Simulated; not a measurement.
# PtH3, a composed functional with spin-orbit coupling: a self-consistent calculation at fixed positions

Program: an electronic-structure code (development build), plane waves with its own PAW datasets. The cell is a known structure type with other elements put in, at an estimated volume. It was generated, and needn't be a real material.

## Input

Lengths are in Å, energies in eV and positions fractional. Keys for the starting density, mixing and convergence are left out.

```yaml
crystal:
  lattice:
    - [3.365777, 0.0, 0.0]
    - [0.0, 3.365777, 0.0]
    - [0.0, 0.0, 3.365777]
  atoms:
    - { symbol: Pt, position: [0.0, 0.0, 0.0] }
    - { symbol: H, position: [0.0, 0.5, 0.5] }
    - { symbol: H, position: [0.5, 0.0, 0.5] }
    - { symbol: H, position: [0.5, 0.5, 0.0] }
kpoints:
  mp_grid: { grid: [3, 3, 3], shift: [0, 0, 0] }
magnetization:
  noncollinear: true
  spin_orbit: true
scf:
  occupations: { method: fermi_dirac }
hamiltonian:
  pseudopotentials: { kind: paw_fr }
  xc:
    exchange: pbe
    correlation: pbe
    exx: { coeff: 0.317, omega: 0.168 }
basis:
  ecutwfc: 420
```

## Result

The hybrid ran on the mesh above. Its free energy and density were then corrected to a 5×5×5 mesh, by adding the change that a PBE run showed between the two meshes.

- Free energy: -12574.8080 eV per cell, -3143.7020 eV per atom (its zero depends on the PAW datasets)
- Valence electrons: 21
- k-points at the start of the run: 4
- Spin: spinor wavefunctions, with every site's spin moment under 0.01 μB

Electrons near each atom are the smooth valence density's integral over a sphere (radii in Å: Pt 1.40, H 0.66). The spheres may overlap, only waves up to 11 Å⁻¹ are summed, and the values aren't ionic charges.

| Atom | Electrons |
|---|---|
| Pt 1 | 16.56 |
| H 2 | 0.43 |
| H 3 | 0.43 |
| H 4 | 0.43 |

Long-wave Fourier components of the smooth valence density, as its integral over the cell times exp(-iG·r), in electrons:

| h k l | d, Å | Re | Im |
|---|---|---|---|
| 0 0 1 | 3.366 | 11.3 | 0.00 |
| 0 1 0 | 3.366 | 11.3 | 0.00 |
| 1 0 0 | 3.366 | 11.3 | 0.00 |
| 0 1 1 | 2.380 | 7.92 | 0.00 |
| 0 1 -1 | 2.380 | 7.92 | 0.00 |
| 1 0 1 | 2.380 | 7.92 | 0.00 |
| 1 0 -1 | 2.380 | 7.92 | 0.00 |
| 1 1 0 | 2.380 | 7.92 | 0.00 |
| 1 -1 0 | 2.380 | 7.92 | 0.00 |
| 1 1 1 | 1.943 | 6.93 | 0.00 |
| 1 1 -1 | 1.943 | 6.93 | 0.00 |
| 1 -1 1 | 1.943 | 6.93 | 0.00 |
| 1 -1 -1 | 1.943 | 6.93 | 0.00 |
| 0 0 2 | 1.683 | 5.14 | 0.00 |

This state isn't known to be the ground state.
